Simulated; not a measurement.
# Ta2S4Sn2, a composed functional: a self-consistent calculation at fixed positions

Program: an electronic-structure code (development build), plane waves with its own PAW datasets. The cell is strained, with displaced atoms. It was generated, and needn't be a real material.

## Input

Lengths are in Å, energies in eV and positions fractional. Keys for the starting density, mixing and convergence are left out.

```yaml
crystal:
  lattice:
    - [1.669977, 2.81355, -0.016561]
    - [-1.656799, 2.805941, 0.022282]
    - [-0.20486, 0.017423, 16.847669]
  atoms:
    - { symbol: Ta, position: [0.334888, 0.341577, 0.242757] }
    - { symbol: Ta, position: [0.702693, 0.656318, 0.750561] }
    - { symbol: S, position: [0.003896, 0.976957, 0.163294] }
    - { symbol: S, position: [0.954146, 0.946848, 0.65481] }
    - { symbol: S, position: [0.003179, 0.97744, 0.335468] }
    - { symbol: S, position: [0.023897, 0.000873, 0.843496] }
    - { symbol: Sn, position: [0.982423, 0.972876, 0.001899] }
    - { symbol: Sn, position: [0.998227, 0.938829, 0.505878] }
kpoints:
  mp_grid: { grid: [6, 6, 1], shift: [0.0, 0.0, 0.0] }
magnetization:
  spin_polarized: false
scf:
  occupations: { method: fermi_dirac, width: 0.0619 }
  lower_state_search: "off"
hamiltonian:
  pseudopotentials: { kind: paw }
  xc:
    exchange: { pbe: { weight: 1.0, kappa: 1.263, mu: 0.2742 } }
    correlation: pbesol
basis:
  ecutwfc: 420
```

## Result

- Free energy: -35928.7337 eV per cell, -4491.0917 eV per atom (its zero depends on the PAW datasets)
- Energy extrapolated to zero smearing: -35928.7163 eV per cell
- Valence electrons: 78
- k-points at the start of the run: 20
- Spin: not polarised

Electrons near each atom are the smooth valence density's integral over a sphere (radii in Å: Ta 1.40, S 1.32, Sn 1.40). The spheres may overlap, only waves up to 11 Å⁻¹ are summed, and the values aren't ionic charges.

| Atom | Electrons |
|---|---|
| Ta 1 | 11.71 |
| Ta 2 | 11.48 |
| S 3 | 5.88 |
| S 4 | 5.71 |
| S 5 | 5.60 |
| S 6 | 5.63 |
| Sn 7 | 12.16 |
| Sn 8 | 12.19 |

Long-wave Fourier components of the smooth valence density, as the integral over the cell of the density times exp(-iG·r), in electrons:

| h k l | d, Å | Re | Im |
|---|---|---|---|
| 0 0 1 | 16.844 | 0.61 | 0.02 |
| 0 0 2 | 8.422 | -7.00 | -2.30 |
| 0 0 3 | 5.615 | -1.48 | 2.24 |
| 0 0 4 | 4.211 | 28.0 | -0.71 |
| 0 0 5 | 3.369 | 2.01 | 0.76 |
| 1 0 0 | 2.868 | 20.2 | 1.72 |
| 0 1 0 | 2.856 | 17.6 | 5.63 |
| 1 0 -1 | 2.837 | 11.4 | -1.31 |
| 0 1 1 | 2.826 | -10.0 | -2.35 |
| 1 0 1 | 2.818 | -11.6 | 1.20 |
| 1 1 0 | 2.810 | 16.8 | 7.46 |
| 0 0 6 | 2.807 | 12.6 | -3.50 |
| 0 1 -1 | 2.806 | 10.6 | -2.10 |
| 1 1 1 | 2.772 | 9.89 | -2.98 |

This state isn't known to be the ground state.
